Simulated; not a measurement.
# Tm8, PBE: a self-consistent calculation at fixed positions

Program: an electronic-structure code (development build), plane waves with its own PAW datasets. The cell is disordered. It was generated, and needn't be a real material.

## Input

Lengths are in Å, energies in eV and positions fractional. Keys for the starting density, mixing and convergence are left out.

```yaml
crystal:
  lattice:
    - [6.627108, -0.809283, -0.311012]
    - [-0.209171, 6.69832, -0.879308]
    - [-1.012915, -0.913662, 6.425562]
  atoms:
    - { symbol: Tm, position: [0.06086, 0.0759, 0.226114] }
    - { symbol: Tm, position: [0.823994, 0.352228, 0.8022] }
    - { symbol: Tm, position: [0.250516, 0.673648, 0.988334] }
    - { symbol: Tm, position: [0.317061, 0.556655, 0.501983] }
    - { symbol: Tm, position: [0.516142, 0.324328, 0.121872] }
    - { symbol: Tm, position: [0.848481, 0.656772, 0.491142] }
    - { symbol: Tm, position: [0.559459, 0.987914, 0.397778] }
    - { symbol: Tm, position: [0.225791, 0.02542, 0.705172] }
kpoints:
  mp_grid: { grid: [3, 3, 3], shift: [0.5, 0.5, 0.0] }
magnetization:
  spin_polarized: false
scf:
  occupations: { method: fermi_dirac }
  lower_state_search: "off"
hamiltonian:
  pseudopotentials: { kind: paw }
  xc: pbe
basis:
  ecutwfc: 420
```

## Result

- Free energy: -103288.0214 eV per cell, -12911.0027 eV per atom (its zero depends on the PAW datasets)
- Energy extrapolated to zero smearing: -103286.6129 eV per cell
- Valence electrons: 184
- k-points at the start of the run: 14
- Spin: not polarised

Electrons near each atom are the smooth valence density's integral over a sphere (radii in Å: Tm 1.40). The spheres may overlap, only waves up to 11 Å⁻¹ are summed, and the values aren't ionic charges.

| Atom | Electrons |
|---|---|
| Tm 1 | 20.84 |
| Tm 2 | 20.90 |
| Tm 3 | 20.96 |
| Tm 4 | 20.93 |
| Tm 5 | 21.00 |
| Tm 6 | 20.94 |
| Tm 7 | 20.96 |
| Tm 8 | 20.98 |

Long-wave Fourier components of the smooth valence density, as its integral over the cell times exp(-iG·r), in electrons:

| h k l | d, Å | Re | Im |
|---|---|---|---|
| 1 0 0 | 6.437 | -4.84 | -22.9 |
| 0 1 0 | 6.391 | -2.64 | -3.41 |
| 0 0 1 | 6.173 | -18.3 | -7.08 |
| 0 1 -1 | 5.286 | -5.71 | -9.67 |
| 1 -1 0 | 5.077 | -13.5 | -19.8 |
| 1 0 -1 | 5.075 | -1.11 | -28.9 |
| 1 1 -1 | 4.145 | 14.7 | -2.49 |
| 1 1 0 | 4.137 | 23.1 | -5.69 |
| 1 -1 1 | 4.027 | 1.98 | -32.9 |
| 1 0 1 | 4.018 | 4.38 | 4.63 |
| 0 1 1 | 3.903 | -10.1 | -37.1 |
| 1 -1 -1 | 3.823 | -22.4 | 18.1 |
| 0 2 -1 | 3.256 | -27.5 | 26.5 |
| 2 0 0 | 3.218 | -18.2 | 10.1 |

This state isn't known to be the ground state.
